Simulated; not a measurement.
# MnPt3, r2SCAN: a self-consistent calculation at fixed positions

Program: an electronic-structure code (development build), plane waves with its own PAW datasets. The cell is a known structure type with other elements put in, then strained and with its atoms displaced. It was generated, and needn't be a real material.

## Input

Lengths are in Å, energies in eV and positions fractional. Keys for the starting density, mixing and convergence are left out.

```yaml
crystal:
  lattice:
    - [3.909287, 0.010209, -0.049279]
    - [0.010209, 3.941157, -0.026374]
    - [-0.049279, -0.026374, 4.045973]
  atoms:
    - { symbol: Mn, position: [0.916052, 0.126814, 0.057016] }
    - { symbol: Pt, position: [0.999024, 0.452554, 0.538831] }
    - { symbol: Pt, position: [0.444329, 0.058586, 0.517238] }
    - { symbol: Pt, position: [0.437725, 0.427123, 0.022369] }
kpoints:
  mp_grid: { grid: [5, 5, 5], shift: [0.5, 0.5, 0.0] }
magnetization:
  spin_polarized: false
scf:
  occupations: { method: fermi_dirac, width: 0.0893 }
  lower_state_search: "off"
hamiltonian:
  pseudopotentials: { kind: paw }
  xc: r2scan
basis:
  ecutwfc: 500
```

## Result

- Free energy: -41510.7066 eV per cell, -10377.6766 eV per atom (its zero depends on the PAW datasets)
- Energy extrapolated to zero smearing: -41510.6159 eV per cell
- Valence electrons: 69
- k-points at the start of the run: 63
- Spin: not polarised

Electrons near each atom are the smooth valence density's integral over a sphere (radii in Å: Mn 1.40, Pt 1.40). The spheres may overlap, only waves up to 11 Å⁻¹ are summed, and the values aren't ionic charges.

| Atom | Electrons |
|---|---|
| Mn 1 | 15.14 |
| Pt 2 | 17.37 |
| Pt 3 | 17.35 |
| Pt 4 | 17.42 |

Long-wave Fourier components of the smooth valence density, as its integral over the cell times exp(-iG·r), in electrons:

| h k l | d, Å | Re | Im |
|---|---|---|---|
| 0 0 1 | 4.045 | -1.86 | -1.41 |
| 0 1 0 | 3.941 | -3.85 | -23.1 |
| 1 0 0 | 3.908 | -1.13 | -3.49 |
| 1 0 -1 | 2.846 | -3.29 | 4.59 |
| 0 1 -1 | 2.841 | -0.58 | -2.15 |
| 0 1 1 | 2.804 | -4.57 | -7.08 |
| 1 1 0 | 2.782 | -3.53 | 2.03 |
| 1 0 1 | 2.776 | -0.01 | 3.97 |
| 1 -1 0 | 2.768 | -4.83 | 5.18 |
| 1 1 -1 | 2.321 | 27.8 | 12.3 |
| 1 -1 -1 | 2.293 | 20.2 | 14.4 |
| 1 -1 1 | 2.276 | 25.6 | 5.82 |
| 1 1 1 | 2.264 | 28.1 | -0.42 |
| 0 0 2 | 2.022 | 24.1 | -11.2 |

This state isn't known to be the ground state.
